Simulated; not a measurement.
# Nd4Ge6Li4, r2SCAN: a self-consistent calculation at fixed positions

Program: an electronic-structure code (development build), plane waves with its own PAW datasets. The cell is disordered. It was generated, and needn't be a real material.

## Input

Lengths are in Å, energies in eV and positions fractional. Keys for the starting density, mixing and convergence are left out.

```yaml
crystal:
  lattice:
    - [7.413203, -0.585998, -0.245816]
    - [-2.5437, 6.298926, 0.541858]
    - [0.783141, -0.428482, 6.956406]
  atoms:
    - { symbol: Nd, position: [0.432877, 0.067649, 0.468275] }
    - { symbol: Nd, position: [0.243807, 0.87645, 0.950365] }
    - { symbol: Nd, position: [0.582939, 0.427667, 0.846828] }
    - { symbol: Nd, position: [0.325379, 0.51616, 0.494291] }
    - { symbol: Ge, position: [0.956537, 0.243549, 0.29556] }
    - { symbol: Ge, position: [0.671672, 0.138378, 0.091437] }
    - { symbol: Ge, position: [0.76201, 0.832488, 0.372755] }
    - { symbol: Ge, position: [0.520844, 0.733754, 0.120366] }
    - { symbol: Ge, position: [0.877087, 0.946476, 0.992278] }
    - { symbol: Ge, position: [0.785829, 0.49959, 0.248358] }
    - { symbol: Li, position: [0.613275, 0.871506, 0.739251] }
    - { symbol: Li, position: [0.974826, 0.396078, 0.874542] }
    - { symbol: Li, position: [0.950934, 0.586703, 0.561706] }
    - { symbol: Li, position: [0.995483, 0.082332, 0.649127] }
kpoints:
  mp_grid: { grid: [3, 3, 3], shift: [0.0, 0.5, 0.0] }
magnetization:
  spin_polarized: false
scf:
  occupations: { method: fermi_dirac }
  lower_state_search: standard
hamiltonian:
  pseudopotentials: { kind: paw }
  xc: r2scan
basis:
  ecutwfc: 500
```

## Result

- Free energy: -56006.7787 eV per cell, -4000.4842 eV per atom (its zero depends on the PAW datasets)
- Energy extrapolated to zero smearing: -56006.0543 eV per cell
- Valence electrons: 152
- k-points at the start of the run: 14
- Spin: not polarised

Electrons near each atom are the smooth valence density's integral over a sphere (radii in Å: Nd 1.40, Ge 1.40, Li 1.40). The spheres may overlap, only waves up to 11 Å⁻¹ are summed, and the values aren't ionic charges.

| Atom | Electrons |
|---|---|
| Nd 1 | 11.56 |
| Nd 2 | 11.55 |
| Nd 3 | 11.58 |
| Nd 4 | 11.60 |
| Ge 5 | 12.99 |
| Ge 6 | 13.36 |
| Ge 7 | 13.10 |
| Ge 8 | 13.25 |
| Ge 9 | 13.08 |
| Ge 10 | 13.02 |
| Li 11 | 2.88 |
| Li 12 | 2.73 |
| Li 13 | 2.72 |
| Li 14 | 2.75 |

Long-wave Fourier components of the smooth valence density, as its integral over the cell times exp(-iG·r), in electrons:

| h k l | d, Å | Re | Im |
|---|---|---|---|
| 0 0 1 | 6.988 | 12.9 | -31.4 |
| 1 0 0 | 6.631 | -13.4 | 32.6 |
| 0 1 0 | 6.094 | 9.57 | 5.21 |
| 1 -1 0 | 6.027 | 1.12 | 13.2 |
| 1 0 1 | 5.024 | 24.3 | 9.92 |
| 1 -1 1 | 4.696 | 11.3 | 2.04 |
| 0 1 1 | 4.639 | 13.5 | 5.74 |
| 1 0 -1 | 4.621 | -26.6 | 19.6 |
| 0 1 -1 | 4.547 | 14.6 | 7.14 |
| 1 -1 -1 | 4.443 | -21.2 | -8.72 |
| 1 1 0 | 3.732 | 7.24 | -7.31 |
| 2 -1 0 | 3.686 | 2.63 | 17.6 |
| 0 0 2 | 3.494 | 13.0 | 10.7 |
| 1 -2 0 | 3.406 | 3.42 | -10.6 |

This state isn't known to be the ground state.
